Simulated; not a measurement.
# NaCdZr2F11, a composed functional: a self-consistent calculation at fixed positions

Program: an electronic-structure code (development build), plane waves with its own PAW datasets. The cell is a known structure type with other elements put in, at an estimated volume. It was generated, and needn't be a real material.

## Input

Lengths are in Å, energies in eV and positions fractional. Keys for the starting density, mixing and convergence are left out.

```yaml
crystal:
  lattice:
    - [4.601276, 3.411855, 0.0]
    - [4.601276, -3.411855, 0.0]
    - [3.484334, 0.0, -7.068637]
  atoms:
    - { symbol: Na, position: [0.0, 0.0, 0.0] }
    - { symbol: Cd, position: [0.0, 0.0, 0.5] }
    - { symbol: Zr, position: [0.50626, 0.50626, 0.76292] }
    - { symbol: Zr, position: [0.49374, 0.49374, 0.23708] }
    - { symbol: F, position: [0.5, 0.5, 0.5] }
    - { symbol: F, position: [0.3281, 0.6719, 0.0] }
    - { symbol: F, position: [0.6719, 0.3281, 0.0] }
    - { symbol: F, position: [0.2454, 0.2454, 0.351] }
    - { symbol: F, position: [0.7546, 0.7546, 0.649] }
    - { symbol: F, position: [0.2671, 0.2671, 0.8907] }
    - { symbol: F, position: [0.7329, 0.7329, 0.1093] }
    - { symbol: F, position: [0.2215, 0.8121, 0.6846] }
    - { symbol: F, position: [0.1879, 0.7785, 0.3154] }
    - { symbol: F, position: [0.7785, 0.1879, 0.3154] }
    - { symbol: F, position: [0.8121, 0.2215, 0.6846] }
kpoints:
  mp_grid: { grid: [4, 4, 3], shift: [0.5, 0.5, 0.5] }
magnetization:
  spin_polarized: false
scf:
  occupations: { method: methfessel_paxton, width: 0.0666 }
  lower_state_search: "off"
hamiltonian:
  pseudopotentials: { kind: paw }
  xc: { exchange: { b88: 0.87, slater: 0.13 }, correlation: lda }
total_charge: -1
basis:
  ecutwfc: 420
```

## Result

- Free energy: -27224.4745 eV per cell, -1814.9650 eV per atom (its zero depends on the PAW datasets)
- Energy extrapolated to zero smearing: -27224.4730 eV per cell
- Valence electrons: 131
- k-points at the start of the run: 16
- Spin: not polarised

Electrons near each atom are the smooth valence density's integral over a sphere (radii in Å: Na 1.40, Cd 1.40, Zr 1.40, F 0.96). The spheres may overlap, only waves up to 11 Å⁻¹ are summed, and the values aren't ionic charges.

| Atom | Electrons |
|---|---|
| Na 1 | 8.40 |
| Cd 2 | 19.23 |
| Zr 3 | 10.40 |
| Zr 4 | 10.40 |
| F 5 | 6.80 |
| F 6 | 6.79 |
| F 7 | 6.79 |
| F 8 | 6.80 |
| F 9 | 6.80 |
| F 10 | 6.77 |
| F 11 | 6.77 |
| F 12 | 6.79 |
| F 13 | 6.79 |
| F 14 | 6.79 |
| F 15 | 6.79 |

Long-wave Fourier components of the smooth valence density, as its integral over the cell times exp(-iG·r), in electrons:

| h k l | d, Å | Re | Im |
|---|---|---|---|
| 0 0 1 | 7.069 | -9.92 | 0.00 |
| 1 0 0 | 5.259 | 0.67 | 0.00 |
| 0 1 0 | 5.259 | 0.67 | 0.00 |
| 0 1 1 | 4.938 | -16.5 | 0.00 |
| 1 0 1 | 4.938 | -16.5 | 0.00 |
| 1 1 1 | 4.545 | -9.33 | 0.00 |
| 1 1 0 | 4.127 | 56.9 | 0.00 |
| 0 1 -1 | 3.744 | -10.7 | 0.00 |
| 1 0 -1 | 3.744 | -10.7 | 0.00 |
| 1 1 2 | 3.577 | 6.23 | 0.00 |
| 0 0 2 | 3.534 | 8.77 | 0.00 |
| 0 1 2 | 3.412 | 40.5 | 0.00 |
| 1 0 2 | 3.412 | 40.5 | 0.00 |
| 1 -1 0 | 3.412 | 37.9 | 0.00 |

This state isn't known to be the ground state.
